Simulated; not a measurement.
# V2I2Br6N2, a composed functional: a self-consistent calculation at fixed positions

Program: an electronic-structure code (development build), plane waves with its own PAW datasets. The cell is disordered. It was generated, and needn't be a real material.

## Input

Lengths are in Å, energies in eV and positions fractional. Keys for the starting density, mixing and convergence are left out.

```yaml
crystal:
  lattice:
    - [8.110776, 1.627204, -0.39004]
    - [0.17215, 7.032776, -0.353636]
    - [1.163627, 1.262586, 6.732252]
  atoms:
    - { symbol: V, position: [0.252343, 0.116735, 0.20992] }
    - { symbol: V, position: [0.567372, 0.68515, 0.092434] }
    - { symbol: I, position: [0.732818, 0.122993, 0.365976] }
    - { symbol: I, position: [0.981752, 0.964612, 0.739118] }
    - { symbol: Br, position: [0.221979, 0.579018, 0.956386] }
    - { symbol: Br, position: [0.92199, 0.663767, 0.297168] }
    - { symbol: Br, position: [0.52025, 0.55547, 0.589174] }
    - { symbol: Br, position: [0.235865, 0.28051, 0.650902] }
    - { symbol: Br, position: [0.574534, 0.13707, 0.837865] }
    - { symbol: Br, position: [0.922558, 0.355764, 0.976835] }
    - { symbol: "N", position: [0.799607, 0.659514, 0.697528] }
    - { symbol: "N", position: [0.194124, 0.674983, 0.489121] }
kpoints:
  mp_grid: { grid: [3, 3, 3], shift: [0.0, 0.0, 0.5] }
magnetization:
  spin_polarized: false
scf:
  occupations: { method: cold, width: 0.0151 }
  lower_state_search: "off"
hamiltonian:
  pseudopotentials: { kind: paw }
  xc: { exchange: r2scan, correlation: pbesol }
total_charge: 1
basis:
  ecutwfc: 500
```

## Result

- Free energy: -38462.9601 eV per cell, -3205.2467 eV per atom (its zero depends on the PAW datasets)
- Energy extrapolated to zero smearing: -38462.9600 eV per cell
- Valence electrons: 111
- k-points at the start of the run: 14
- Spin: not polarised

Electrons near each atom are the smooth valence density's integral over a sphere (radii in Å: V 1.40, I 1.40, Br 1.40, N 1.02). The spheres may overlap, only waves up to 11 Å⁻¹ are summed, and the values aren't ionic charges.

| Atom | Electrons |
|---|---|
| V 1 | 11.19 |
| V 2 | 11.15 |
| I 3 | 14.85 |
| I 4 | 14.74 |
| Br 5 | 5.90 |
| Br 6 | 5.79 |
| Br 7 | 5.81 |
| Br 8 | 5.85 |
| Br 9 | 5.89 |
| Br 10 | 5.85 |
| N 11 | 4.06 |
| N 12 | 4.05 |

Long-wave Fourier components of the smooth valence density, as its integral over the cell times exp(-iG·r), in electrons:

| h k l | d, Å | Re | Im |
|---|---|---|---|
| 1 0 0 | 8.008 | 6.77 | 7.54 |
| 0 1 0 | 6.828 | 10.1 | -1.42 |
| 0 0 1 | 6.826 | -0.38 | 0.32 |
| 1 1 0 | 5.821 | 7.67 | 5.47 |
| 1 0 1 | 5.558 | -2.14 | 6.40 |
| 0 1 1 | 5.107 | -10.9 | 3.12 |
| 1 1 1 | 4.896 | -19.2 | -6.47 |
| 1 0 -1 | 4.894 | -6.11 | -16.6 |
| 1 -1 0 | 4.737 | 12.6 | 5.16 |
| 0 1 -1 | 4.589 | -1.87 | 4.96 |
| 1 1 -1 | 4.074 | 0.21 | -26.2 |
| 2 0 0 | 4.004 | -6.26 | -6.58 |
| 1 -1 1 | 3.895 | 3.42 | 15.4 |
| 1 -1 -1 | 3.888 | 0.54 | -10.1 |

This state isn't known to be the ground state.
